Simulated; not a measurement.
# Ce2B4Ru4, PBE +U: a self-consistent calculation at fixed positions

Program: an electronic-structure code (development build), plane waves with its own PAW datasets. The cell is strained, with displaced atoms. It was generated, and needn't be a real material.

## Input

Lengths are in Å, energies in eV and positions fractional. Keys for the starting density, mixing and convergence are left out.

```yaml
crystal:
  lattice:
    - [-3.401179, 4.416687, -0.049322]
    - [3.375886, -0.072711, 4.909798]
    - [3.267317, 4.320826, 0.00455]
  atoms:
    - { symbol: Ce, position: [0.265301, 0.49901, 0.266247], spin: 1.0 }
    - { symbol: B, position: [0.56649, 0.529196, 0.530827] }
    - { symbol: B, position: [0.912623, 0.499034, 0.954166] }
    - { symbol: B, position: [0.332615, 0.034188, 0.292442] }
    - { symbol: B, position: [0.690507, 0.049461, 0.667937] }
    - { symbol: Ce, position: [0.005482, 0.993079, 0.00759], spin: 1.0 }
    - { symbol: Ru, position: [0.899992, 0.780759, 0.604693], spin: 2.0 }
    - { symbol: Ru, position: [0.623842, 0.231832, 0.870054], spin: 2.0 }
    - { symbol: Ru, position: [0.367821, 0.723736, 0.652111], spin: 2.0 }
    - { symbol: Ru, position: [0.617057, 0.262394, 0.375225], spin: 2.0 }
kpoints:
  mp_grid: { grid: [4, 4, 4], shift: [0.0, 0.0, 0.5] }
magnetization:
  spin_polarized: true
scf:
  occupations: { method: gaussian, width: 0.085 }
hamiltonian:
  pseudopotentials: { kind: paw }
  xc: pbe
  hubbard:
    projectors: all-electron-ortho-atomic
    sites: [{ species: Ce, l: f, u: 4.3, j: 0.85 }]
basis:
  ecutwfc: 420
```

## Result

- Free energy: -37291.0934 eV per cell, -3729.1093 eV per atom (its zero depends on the PAW datasets)
- Energy extrapolated to zero smearing: -37291.0854 eV per cell
- Valence electrons: 100
- k-points at the start of the run: 32
- Spin: collinear
- Total spin moment of the cell: about 2.0 μB

Electrons near each atom are the smooth valence density's integral over a sphere (radii in Å: Ce 1.40, B 1.15, Ru 1.40). The spheres may overlap, only waves up to 11 Å⁻¹ are summed, and the values aren't ionic charges. The spin moments are the program's own, from other spheres that don't overlap.

| Atom | Electrons | Spin moment, μB |
|---|---|---|
| Ce 1 | 9.47 | 0.91 |
| B 2 | 3.24 | 0.00 |
| B 3 | 3.20 | 0.00 |
| B 4 | 3.34 | 0.00 |
| B 5 | 3.60 | 0.00 |
| Ce 6 | 9.44 | 0.93 |
| Ru 7 | 15.55 | -0.03 |
| Ru 8 | 15.90 | -0.02 |
| Ru 9 | 15.58 | -0.02 |
| Ru 10 | 16.04 | -0.01 |

Long-wave Fourier components of the smooth valence density, as its integral over the cell times exp(-iG·r), in electrons:

| h k l | d, Å | Re | Im |
|---|---|---|---|
| 0 1 0 | 4.882 | 0.71 | -0.77 |
| 1 -1 0 | 4.748 | -9.60 | -11.8 |
| 1 0 0 | 4.672 | -11.9 | 9.83 |
| 0 1 1 | 4.620 | -9.75 | -8.90 |
| 0 0 1 | 4.593 | -12.6 | 11.3 |
| 1 0 1 | 4.367 | 0.33 | 0.00 |
| 1 -1 -1 | 3.333 | 0.08 | 4.03 |
| 1 -1 1 | 3.271 | -1.03 | -2.65 |
| 1 1 1 | 3.239 | 1.23 | -0.64 |
| 1 -2 0 | 2.808 | 17.9 | -20.5 |
| 1 -2 -1 | 2.774 | 6.65 | 1.07 |
| 0 2 1 | 2.771 | 17.7 | -18.0 |
| 1 1 0 | 2.761 | 19.1 | 19.4 |
| 0 1 -1 | 2.754 | 16.4 | -15.7 |

This state isn't known to be the ground state. An open f shell has many self-consistent states, and a run often ends in a higher one.
